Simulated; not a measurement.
# CaAu5, PBE: a self-consistent calculation at fixed positions

Program: an electronic-structure code (development build), plane waves with its own PAW datasets. The cell is a known structure type with other elements put in, at an estimated volume. It was generated, and needn't be a real material.

## Input

Lengths are in Å, energies in eV and positions fractional. Keys for the starting density, mixing and convergence are left out.

```yaml
crystal:
  lattice:
    - [2.778445, 4.812402, 0.0]
    - [-2.778445, 4.812402, 0.0]
    - [0.0, 0.0, 4.558486]
  atoms:
    - { symbol: Ca, position: [0.0, 0.0, 0.0] }
    - { symbol: Au, position: [0.3333, 0.3334, 0.0] }
    - { symbol: Au, position: [0.6666, 0.6667, 0.0] }
    - { symbol: Au, position: [0.5, 0.5, 0.5] }
    - { symbol: Au, position: [0.5, 0.0, 0.5] }
    - { symbol: Au, position: [0.0, 0.5, 0.5] }
kpoints:
  mp_grid: { grid: [4, 4, 4], shift: [0.0, 0.0, 0.5] }
magnetization:
  spin_polarized: false
scf:
  occupations: { method: fermi_dirac }
  lower_state_search: "off"
hamiltonian:
  pseudopotentials: { kind: paw }
  xc: pbe
basis:
  ecutwfc: 420
```

## Result

- Free energy: -67565.7840 eV per cell, -11260.9640 eV per atom (its zero depends on the PAW datasets)
- Energy extrapolated to zero smearing: -67565.7317 eV per cell
- Valence electrons: 105
- k-points at the start of the run: 14
- Spin: not polarised

Electrons near each atom are the smooth valence density's integral over a sphere (radii in Å: Ca 1.40, Au 1.40). The spheres may overlap, only waves up to 11 Å⁻¹ are summed, and the values aren't ionic charges.

| Atom | Electrons |
|---|---|
| Ca 1 | 8.33 |
| Au 2 | 17.91 |
| Au 3 | 17.91 |
| Au 4 | 17.93 |
| Au 5 | 17.94 |
| Au 6 | 17.94 |

Long-wave Fourier components of the smooth valence density, as the integral over the cell of the density times exp(-iG·r), in electrons:

| h k l | d, Å | Re | Im |
|---|---|---|---|
| 0 1 0 | 4.812 | -23.7 | 0.00 |
| 1 0 0 | 4.812 | -23.7 | 0.00 |
| 1 1 0 | 4.812 | -23.7 | 0.00 |
| 0 0 1 | 4.559 | -7.85 | 0.00 |
| 0 1 1 | 3.309 | 5.98 | 0.00 |
| 0 1 -1 | 3.309 | 5.98 | 0.00 |
| 1 0 1 | 3.309 | 5.98 | 0.00 |
| 1 0 -1 | 3.309 | 5.98 | 0.00 |
| 1 1 1 | 3.309 | 5.99 | 0.00 |
| 1 1 -1 | 3.309 | 5.99 | 0.00 |
| 1 -1 0 | 2.778 | 16.0 | 0.01 |
| 1 2 0 | 2.778 | 16.0 | -0.01 |
| 2 1 0 | 2.778 | 16.0 | 0.01 |
| 0 2 0 | 2.406 | 23.0 | 0.01 |

This state isn't known to be the ground state.
